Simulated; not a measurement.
# CdF2Pb4, a composed functional: a self-consistent calculation at fixed positions

Program: an electronic-structure code (development build), plane waves with its own PAW datasets. The cell is a known structure type with other elements put in, then strained and with its atoms displaced. It was generated, and needn't be a real material.

## Input

Lengths are in Å, energies in eV and positions fractional. Keys for the starting density, mixing and convergence are left out.

```yaml
crystal:
  lattice:
    - [-0.01142, 5.814797, -0.000475]
    - [5.848501, -0.01142, -0.000488]
    - [2.919013, 2.902149, -5.68232]
  atoms:
    - { symbol: Cd, position: [0.983151, 0.010747, 0.002129] }
    - { symbol: F, position: [0.775107, 0.268075, 0.487265] }
    - { symbol: F, position: [0.487497, 0.492534, 0.021332] }
    - { symbol: Pb, position: [0.394113, 0.405863, 0.725545] }
    - { symbol: Pb, position: [0.604356, 0.136213, 0.253294] }
    - { symbol: Pb, position: [0.876492, 0.850498, 0.729486] }
    - { symbol: Pb, position: [0.13154, 0.59742, 0.282491] }
kpoints:
  mp_grid: { grid: [2, 2, 2], shift: [0, 0, 0] }
magnetization:
  spin_polarized: false
scf:
  occupations: { method: cold, width: 0.0115 }
hamiltonian:
  pseudopotentials: { kind: paw }
  xc: { exchange: pbe, correlation: pbe, exx: { coeff: 0.369 } }
basis:
  ecutwfc: 420
```

## Result

The hybrid ran on the mesh above. Its free energy and density were then corrected to a 4×4×3 mesh, by adding the change that a PBE run showed between the two meshes.

- Free energy: -57501.5078 eV per cell, -8214.5011 eV per atom (its zero depends on the PAW datasets)
- Valence electrons: 90
- k-points at the start of the run: 8
- Spin: not polarised

Electrons near each atom are the smooth valence density's integral over a sphere (radii in Å: Cd 1.40, F 0.96, Pb 1.40). The spheres may overlap, only waves up to 11 Å⁻¹ are summed, and the values aren't ionic charges.

| Atom | Electrons |
|---|---|
| Cd 1 | 19.03 |
| F 2 | 6.74 |
| F 3 | 6.75 |
| Pb 4 | 11.88 |
| Pb 5 | 11.94 |
| Pb 6 | 11.86 |
| Pb 7 | 11.87 |

Long-wave Fourier components of the smooth valence density, as its integral over the cell times exp(-iG·r), in electrons:

| h k l | d, Å | Re | Im |
|---|---|---|---|
| 0 0 1 | 5.682 | 11.8 | -1.60 |
| 0 1 1 | 5.200 | 8.42 | 3.30 |
| 0 1 0 | 5.200 | 5.67 | -7.10 |
| 1 0 1 | 5.177 | 7.14 | -2.26 |
| 1 0 0 | 5.176 | 9.67 | 7.18 |
| 1 -1 0 | 4.132 | 16.0 | 2.50 |
| 1 1 1 | 4.115 | 16.6 | 0.12 |
| 1 -1 -1 | 3.342 | 24.2 | -29.4 |
| 1 -1 1 | 3.342 | 26.0 | 33.8 |
| 1 1 2 | 3.333 | 26.8 | -33.2 |
| 1 1 0 | 3.333 | 25.4 | 32.0 |
| 0 1 2 | 3.180 | 10.0 | -7.33 |
| 0 1 -1 | 3.179 | 14.7 | 3.42 |
| 1 0 2 | 3.174 | 12.3 | 9.78 |

This state isn't known to be the ground state.
